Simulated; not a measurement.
# Co9B3, a composed functional: a self-consistent calculation at fixed positions

Program: an electronic-structure code (development build), plane waves with its own PAW datasets. The cell is a known structure type with other elements put in, at an estimated volume. It was generated, and needn't be a real material.

## Input

Lengths are in Å, energies in eV and positions fractional. Keys for the starting density, mixing and convergence are left out.

```yaml
crystal:
  lattice:
    - [4.626949, 0.0, 0.0]
    - [-2.313474, 4.007056, 0.0]
    - [-2.313474, 1.335682, 7.710914]
  atoms:
    - { symbol: Co, position: [0.56867, 0.43133, 0.22959] }
    - { symbol: Co, position: [0.56867, 0.90775, 0.22959] }
    - { symbol: Co, position: [0.09225, 0.43133, 0.22959] }
    - { symbol: Co, position: [0.43133, 0.56867, 0.77041] }
    - { symbol: Co, position: [0.90775, 0.56867, 0.77041] }
    - { symbol: Co, position: [0.43133, 0.09225, 0.77041] }
    - { symbol: B, position: [0.13442, 0.86558, 0.40326] }
    - { symbol: B, position: [0.86558, 0.13442, 0.59674] }
    - { symbol: Co, position: [0.33243, 0.66757, 0.99729] }
    - { symbol: Co, position: [0.66757, 0.33243, 0.00271] }
    - { symbol: Co, position: [0.5, 0.5, 0.5] }
    - { symbol: B, position: [0.0, 0.0, 0.0] }
kpoints:
  mp_grid: { grid: [5, 5, 3], shift: [0.5, 0.5, 0.0] }
magnetization:
  spin_polarized: false
scf:
  occupations: { method: fermi_dirac }
  lower_state_search: "off"
hamiltonian:
  pseudopotentials: { kind: paw }
  xc: { exchange: { rpbe: 0.4, pbe: 0.6 }, correlation: pbesol }
basis:
  ecutwfc: 420
```

## Result

- Free energy: -46651.8370 eV per cell, -3887.6531 eV per atom (its zero depends on the PAW datasets)
- Energy extrapolated to zero smearing: -46651.4737 eV per cell
- Valence electrons: 162
- k-points at the start of the run: 24
- Spin: not polarised

Electrons near each atom are the smooth valence density's integral over a sphere (radii in Å: Co 1.39, B 1.15). The spheres may overlap, only waves up to 11 Å⁻¹ are summed, and the values aren't ionic charges.

| Atom | Electrons |
|---|---|
| Co 1 | 17.23 |
| Co 2 | 17.23 |
| Co 3 | 17.23 |
| Co 4 | 17.23 |
| Co 5 | 17.23 |
| Co 6 | 17.23 |
| B 7 | 2.07 |
| B 8 | 2.07 |
| Co 9 | 17.48 |
| Co 10 | 17.48 |
| Co 11 | 16.63 |
| B 12 | 2.04 |

Long-wave Fourier components of the smooth valence density, as the integral over the cell of the density times exp(-iG·r), in electrons:

| h k l | d, Å | Re | Im |
|---|---|---|---|
| 0 0 1 | 7.711 | 26.8 | 0.00 |
| 1 0 0 | 3.948 | -51.6 | 0.00 |
| 1 -1 -1 | 3.948 | -51.6 | 0.00 |
| 0 1 0 | 3.948 | -51.6 | 0.00 |
| 0 0 2 | 3.856 | -36.3 | 0.00 |
| 1 0 -1 | 3.786 | -10.4 | 0.00 |
| 1 -1 0 | 3.786 | -10.4 | 0.00 |
| 0 1 1 | 3.786 | -10.4 | 0.00 |
| 1 0 1 | 3.294 | 3.28 | 0.00 |
| 0 1 -1 | 3.294 | 3.28 | 0.00 |
| 1 -1 -2 | 3.294 | 3.28 | 0.00 |
| 0 1 2 | 3.029 | -3.71 | 0.00 |
| 1 0 -2 | 3.029 | -3.71 | 0.00 |
| 1 -1 1 | 3.029 | -3.71 | 0.00 |

This state isn't known to be the ground state. Spin polarisation was switched off, and a magnetic state may lie much lower.
